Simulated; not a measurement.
# O8Mo2Re2, r2SCAN: a self-consistent calculation at fixed positions

Program: an electronic-structure code (development build), plane waves with its own PAW datasets. The cell is a known structure type with other elements put in, then strained and with its atoms displaced. It was generated, and needn't be a real material.

## Input

Lengths are in Å, energies in eV and positions fractional. Keys for the starting density, mixing and convergence are left out.

```yaml
crystal:
  lattice:
    - [4.828294, 2.873167, -0.027913]
    - [4.850289, -2.909259, 0.026051]
    - [0.166737, 0.043042, -4.786736]
  atoms:
    - { symbol: O, position: [0.103324, 0.147056, 0.195141] }
    - { symbol: O, position: [0.89623, 0.844235, 0.788352] }
    - { symbol: Mo, position: [0.268806, 0.232776, 0.517441] }
    - { symbol: Mo, position: [0.758433, 0.7302, 0.533404] }
    - { symbol: O, position: [0.347442, 0.957789, 0.722609] }
    - { symbol: O, position: [0.092039, 0.619755, 0.303429] }
    - { symbol: O, position: [0.59049, 0.113475, 0.308273] }
    - { symbol: O, position: [0.919723, 0.399902, 0.698979] }
    - { symbol: O, position: [0.393227, 0.440976, 0.754656] }
    - { symbol: O, position: [0.565296, 0.571576, 0.214375] }
    - { symbol: Re, position: [0.790701, 0.219644, 0.022453] }
    - { symbol: Re, position: [0.220724, 0.763095, 0.001645] }
kpoints:
  mp_grid: { grid: [4, 4, 4], shift: [0.0, 0.5, 0.0] }
magnetization:
  spin_polarized: false
scf:
  occupations: { method: fermi_dirac }
  lower_state_search: "off"
hamiltonian:
  pseudopotentials: { kind: paw }
  xc: r2scan
basis:
  ecutwfc: 500
```

## Result

- Free energy: -36242.2653 eV per cell, -3020.1888 eV per atom (its zero depends on the PAW datasets)
- Energy extrapolated to zero smearing: -36242.1727 eV per cell
- Valence electrons: 106
- k-points at the start of the run: 32
- Spin: not polarised

Electrons near each atom are the smooth valence density's integral over a sphere (radii in Å: O 0.95, Mo 1.40, Re 1.40). The spheres may overlap, only waves up to 11 Å⁻¹ are summed, and the values aren't ionic charges.

| Atom | Electrons |
|---|---|
| O 1 | 5.86 |
| O 2 | 5.90 |
| Mo 3 | 14.07 |
| Mo 4 | 13.62 |
| O 5 | 5.97 |
| O 6 | 5.83 |
| O 7 | 5.83 |
| O 8 | 5.93 |
| O 9 | 5.74 |
| O 10 | 5.75 |
| Re 11 | 14.12 |
| Re 12 | 14.24 |

Long-wave Fourier components of the smooth valence density, as its integral over the cell times exp(-iG·r), in electrons:

| h k l | d, Å | Re | Im |
|---|---|---|---|
| 0 1 0 | 4.981 | 0.31 | -0.87 |
| 1 0 0 | 4.945 | 5.38 | -3.12 |
| 1 1 0 | 4.836 | 0.59 | 0.82 |
| 0 0 1 | 4.786 | -0.08 | 2.17 |
| 1 0 1 | 3.498 | 6.35 | 1.31 |
| 1 1 1 | 3.463 | 38.2 | -7.64 |
| 0 1 1 | 3.455 | -0.56 | 1.15 |
| 0 1 -1 | 3.447 | 7.57 | 1.15 |
| 1 0 -1 | 3.382 | 3.74 | -1.77 |
| 1 1 -1 | 3.344 | 36.2 | 4.70 |
| 1 -1 0 | 2.891 | 0.41 | -4.04 |
| 1 2 0 | 2.826 | -8.90 | -0.24 |
| 2 1 0 | 2.806 | -2.31 | -1.28 |
| 1 -1 1 | 2.495 | -13.6 | 7.76 |

This state isn't known to be the ground state.
